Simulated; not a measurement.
# Ni2F6Na2, r2SCAN +U: a self-consistent calculation at fixed positions

Program: an electronic-structure code (development build), plane waves with its own PAW datasets. The cell is a known structure type with other elements put in, at an estimated volume. It was generated, and needn't be a real material.

## Input

Lengths are in Å, energies in eV and positions fractional. Keys for the starting density, mixing and convergence are left out.

```yaml
crystal:
  lattice:
    - [0.0, 3.99173821, 3.99173821]
    - [3.99173821, 0.0, 3.99173821]
    - [3.99173821, 3.99173821, 0.0]
  atoms:
    - { symbol: Ni, position: [0.0, 0.0, 0.0], spin: 2.0 }
    - { symbol: Ni, position: [0.5, 0.5, 0.5], spin: -2.0 }
    - { symbol: F, position: [0.75, 0.25, 0.25] }
    - { symbol: F, position: [0.25, 0.75, 0.75] }
    - { symbol: F, position: [0.25, 0.75, 0.25] }
    - { symbol: F, position: [0.75, 0.25, 0.75] }
    - { symbol: F, position: [0.25, 0.25, 0.75] }
    - { symbol: F, position: [0.75, 0.75, 0.25] }
    - { symbol: Na, position: [0.25, 0.25, 0.25] }
    - { symbol: Na, position: [0.75, 0.75, 0.75] }
kpoints:
  mp_grid: { grid: [4, 4, 4], shift: [0.0, 0.0, 0.0] }
magnetization:
  spin_polarized: true
scf:
  occupations: { method: fermi_dirac }
hamiltonian:
  pseudopotentials: { kind: paw }
  xc: r2scan
  hubbard:
    projectors: all-electron-ortho-atomic
    sites: [{ species: Ni, l: d, u_eff: 1.77 }]
basis:
  ecutwfc: 500
```

## Result

- Free energy: -19533.5521 eV per cell, -1953.3552 eV per atom (its zero depends on the PAW datasets)
- Energy extrapolated to zero smearing: -19533.5521 eV per cell
- Valence electrons: 96
- k-points at the start of the run: 8
- Spin: collinear
- Total spin moment of the cell: about 0.0 μB

Electrons near each atom are the smooth valence density's integral over a sphere (radii in Å: Ni 1.38, F 0.96, Na 1.40). The spheres may overlap, only waves up to 11 Å⁻¹ are summed, and the values aren't ionic charges. The spin moments are the program's own, from other spheres that don't overlap.

| Atom | Electrons | Spin moment, μB |
|---|---|---|
| Ni 1 | 17.58 | 1.72 |
| Ni 2 | 17.58 | -1.72 |
| F 3 | 6.76 | 0.00 |
| F 4 | 6.76 | 0.00 |
| F 5 | 6.76 | 0.00 |
| F 6 | 6.76 | 0.00 |
| F 7 | 6.76 | 0.00 |
| F 8 | 6.76 | 0.00 |
| Na 9 | 8.09 | 0.00 |
| Na 10 | 8.09 | 0.00 |

Long-wave Fourier components of the smooth valence density, as the integral over the cell of the density times exp(-iG·r), in electrons:

| h k l | d, Å | Re | Im |
|---|---|---|---|
| 0 1 1 | 3.992 | 27.6 | 0.00 |
| 1 0 1 | 3.992 | 27.6 | 0.00 |
| 1 1 0 | 3.992 | 27.6 | 0.00 |
| 1 2 1 | 2.823 | 28.3 | 0.00 |
| 2 1 1 | 2.823 | 28.3 | 0.00 |
| 0 1 -1 | 2.823 | 28.3 | 0.00 |
| 1 0 -1 | 2.823 | 28.3 | 0.00 |
| 1 1 2 | 2.823 | 28.3 | 0.00 |
| 1 -1 0 | 2.823 | 28.3 | 0.00 |
| 0 0 2 | 2.305 | -16.1 | 0.00 |
| 0 2 0 | 2.305 | -16.1 | 0.00 |
| 2 0 0 | 2.305 | -16.1 | 0.00 |
| 2 2 2 | 2.305 | -16.1 | 0.00 |
| 0 2 2 | 1.996 | 55.6 | 0.00 |

This state isn't known to be the ground state.
